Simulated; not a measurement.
# Nd2Co2SiPI, a composed functional: a self-consistent calculation at fixed positions

Program: an electronic-structure code (development build), plane waves with its own PAW datasets. The cell is a crystal's, with a point defect. It was generated, and needn't be a real material.

## Input

Lengths are in Å, energies in eV and positions fractional. Keys for the starting density, mixing and convergence are left out.

```yaml
crystal:
  lattice:
    - [-2.460753, 3.486422, 5.102411]
    - [4.679776, 0.027726, -0.126987]
    - [2.503227, 3.706591, -5.234136]
  atoms:
    - { symbol: Nd, position: [0.285522, 0.826474, 0.702267] }
    - { symbol: Nd, position: [0.702078, 0.176159, 0.320113] }
    - { symbol: Co, position: [0.804155, 0.492656, 0.813881] }
    - { symbol: Co, position: [0.186174, 0.500724, 0.187669] }
    - { symbol: Si, position: [0.970855, 0.020239, 0.974862] }
    - { symbol: P, position: [0.486689, 0.453652, 0.499366] }
    - { symbol: I, position: [0.75159, 0.819736, 0.124501] }
kpoints:
  mp_grid: { grid: [3, 4, 3], shift: [0.0, 0.0, 0.0] }
magnetization:
  spin_polarized: false
scf:
  occupations: { method: methfessel_paxton, width: 0.0361 }
  lower_state_search: "off"
hamiltonian:
  pseudopotentials: { kind: paw }
  xc: { exchange: { slater: 0.45, rpbe: 0.55 }, correlation: lda }
basis:
  ecutwfc: 420
```

## Result

- Free energy: -33669.5706 eV per cell, -4809.9387 eV per atom (its zero depends on the PAW datasets)
- Energy extrapolated to zero smearing: -33669.5700 eV per cell
- Valence electrons: 88
- k-points at the start of the run: 19
- Spin: not polarised

Electrons near each atom are the smooth valence density's integral over a sphere (radii in Å: Nd 1.40, Co 1.39, Si 1.40, P 1.39, I 1.40). The spheres may overlap, only waves up to 11 Å⁻¹ are summed, and the values aren't ionic charges.

| Atom | Electrons |
|---|---|
| Nd 1 | 11.48 |
| Nd 2 | 11.71 |
| Co 3 | 16.50 |
| Co 4 | 16.43 |
| Si 5 | 4.32 |
| P 6 | 4.70 |
| I 7 | 15.85 |

Long-wave Fourier components of the smooth valence density, as its integral over the cell times exp(-iG·r), in electrons:

| h k l | d, Å | Re | Im |
|---|---|---|---|
| 0 0 1 | 5.979 | 13.4 | -9.37 |
| 1 0 0 | 5.776 | 4.69 | 14.8 |
| 1 0 -1 | 5.096 | 10.5 | 9.45 |
| 1 -1 -1 | 4.340 | -22.8 | 13.0 |
| 0 1 0 | 4.163 | -16.1 | 9.52 |
| 0 1 1 | 3.937 | -11.4 | 6.32 |
| 1 -1 0 | 3.900 | -12.1 | 4.12 |
| 1 0 1 | 3.595 | 8.59 | 7.93 |
| 1 -1 -2 | 3.220 | 1.15 | 11.4 |
| 2 -1 -1 | 3.136 | -3.43 | 5.50 |
| 1 0 -2 | 3.116 | 10.7 | 2.17 |
| 0 1 -1 | 3.060 | -1.98 | 10.2 |
| 2 0 -1 | 3.029 | 10.9 | -5.26 |
| 1 1 0 | 3.021 | -5.11 | 5.00 |

This state isn't known to be the ground state.
